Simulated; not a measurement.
# TiPbO3, revPBE0: a self-consistent calculation at fixed positions

Program: an electronic-structure code (development build), plane waves with its own PAW datasets. The cell is strained, with displaced atoms. It was generated, and needn't be a real material.

## Input

Lengths are in Å, energies in eV and positions fractional. Keys for the starting density, mixing and convergence are left out.

```yaml
crystal:
  lattice:
    - [3.992314, 0.004078, 0.006504]
    - [0.004078, 3.982552, 0.015277]
    - [0.006922, 0.016259, 4.258003]
  atoms:
    - { symbol: Ti, position: [0.00157, 0.995037, 0.026098] }
    - { symbol: Pb, position: [0.502122, 0.501929, 0.496696] }
    - { symbol: O, position: [0.98844, 0.008674, 0.611115] }
    - { symbol: O, position: [0.496324, 0.9952, 0.10703] }
    - { symbol: O, position: [0.996532, 0.484497, 0.108907] }
kpoints:
  mp_grid: { grid: [3, 3, 3], shift: [0, 0, 0] }
magnetization:
  spin_polarized: false
scf:
  occupations: { method: fermi_dirac }
hamiltonian:
  pseudopotentials: { kind: paw }
  xc: revpbe0
basis:
  ecutwfc: 420
```

## Result

The hybrid ran on the mesh above. Its free energy and density were then corrected to a 5×5×4 mesh, by adding the change that a revPBE run showed between the two meshes.

- Free energy: -16125.5211 eV per cell, -3225.1042 eV per atom (its zero depends on the PAW datasets)
- Valence electrons: 44
- k-points at the start of the run: 14
- Spin: not polarised

Electrons near each atom are the smooth valence density's integral over a sphere (radii in Å: Ti 1.40, Pb 1.40, O 0.95). The spheres may overlap, only waves up to 11 Å⁻¹ are summed, and the values aren't ionic charges.

| Atom | Electrons |
|---|---|
| Ti 1 | 11.69 |
| Pb 2 | 11.74 |
| O 3 | 5.72 |
| O 4 | 5.71 |
| O 5 | 5.71 |

Long-wave Fourier components of the smooth valence density, as the integral over the cell of the density times exp(-iG·r), in electrons:

| h k l | d, Å | Re | Im |
|---|---|---|---|
| 0 0 1 | 4.258 | 3.15 | -4.83 |
| 1 0 0 | 3.992 | 4.29 | 0.40 |
| 0 1 0 | 3.982 | 4.32 | -0.27 |
| 0 1 1 | 2.920 | 10.7 | 1.99 |
| 1 0 1 | 2.917 | 10.4 | 1.43 |
| 1 0 -1 | 2.908 | 10.8 | -2.24 |
| 0 1 -1 | 2.897 | 10.7 | -1.83 |
| 1 1 0 | 2.822 | 9.38 | -0.72 |
| 1 -1 0 | 2.817 | 9.30 | 0.64 |
| 1 1 1 | 2.361 | -9.02 | 5.78 |
| 1 -1 -1 | 2.353 | -8.38 | -6.39 |
| 1 -1 1 | 2.346 | -8.65 | 5.68 |
| 1 1 -1 | 2.344 | -8.05 | -6.32 |
| 0 0 2 | 2.129 | 11.6 | -11.2 |

This state isn't known to be the ground state.
